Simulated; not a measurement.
# Hf2Hg4, r2SCAN: a self-consistent calculation at fixed positions

Program: an electronic-structure code (development build), plane waves with its own PAW datasets. The cell is a known structure type with other elements put in, at an estimated volume, with no exact symmetry. It was generated, and needn't be a real material.

## Input

Lengths are in Å, energies in eV and positions fractional. Keys for the starting density, mixing and convergence are left out.

```yaml
crystal:
  lattice:
    - [0.03800416, 4.16701482, 4.19334595]
    - [4.2936498, -0.03468404, 4.26603415]
    - [4.30631076, 4.25236399, -0.04734501]
  atoms:
    - { symbol: Hf, position: [0.990965, 0.004719, 0.978573] }
    - { symbol: Hf, position: [0.251429, 0.23504, 0.242742] }
    - { symbol: Hg, position: [0.63313, 0.608519, 0.657881] }
    - { symbol: Hg, position: [0.14836, 0.643509, 0.544238] }
    - { symbol: Hg, position: [0.593532, 0.660305, 0.147879] }
    - { symbol: Hg, position: [0.59499, 0.152749, 0.608866] }
kpoints:
  mp_grid: { grid: [4, 4, 4], shift: [0.5, 0.0, 0.5] }
magnetization:
  spin_polarized: false
scf:
  occupations: { method: fermi_dirac, width: 0.0506 }
  lower_state_search: "off"
hamiltonian:
  pseudopotentials: { kind: paw }
  xc: r2scan
basis:
  ecutwfc: 500
```

## Result

- Free energy: -86774.2484 eV per cell, -14462.3747 eV per atom (its zero depends on the PAW datasets)
- Energy extrapolated to zero smearing: -86774.2220 eV per cell
- Valence electrons: 132
- k-points at the start of the run: 32
- Spin: not polarised

Electrons near each atom are the smooth valence density's integral over a sphere (radii in Å: Hf 1.40, Hg 1.40). The spheres may overlap, only waves up to 11 Å⁻¹ are summed, and the values aren't ionic charges.

| Atom | Electrons |
|---|---|
| Hf 1 | 23.50 |
| Hf 2 | 23.51 |
| Hg 3 | 18.58 |
| Hg 4 | 18.68 |
| Hg 5 | 18.67 |
| Hg 6 | 18.58 |

Long-wave Fourier components of the smooth valence density, as its integral over the cell times exp(-iG·r), in electrons:

| h k l | d, Å | Re | Im |
|---|---|---|---|
| 0 0 1 | 4.968 | -5.34 | -3.23 |
| 0 1 0 | 4.948 | 1.39 | 1.51 |
| 1 1 1 | 4.894 | -0.28 | -1.84 |
| 1 0 0 | 4.836 | -7.09 | -3.04 |
| 0 1 1 | 4.281 | 11.2 | -0.53 |
| 1 1 0 | 4.252 | 4.33 | -1.72 |
| 1 0 1 | 4.226 | -6.22 | 3.33 |
| 0 1 -1 | 3.041 | 31.9 | -1.05 |
| 1 2 1 | 3.026 | 32.9 | 4.34 |
| 1 1 2 | 3.026 | 31.2 | 27.8 |
| 1 0 -1 | 3.007 | 37.4 | 4.21 |
| 1 -1 0 | 2.989 | 33.7 | -1.22 |
| 2 1 1 | 2.956 | 33.2 | 11.1 |
| 0 1 2 | 2.588 | 23.6 | 29.7 |

This state isn't known to be the ground state.
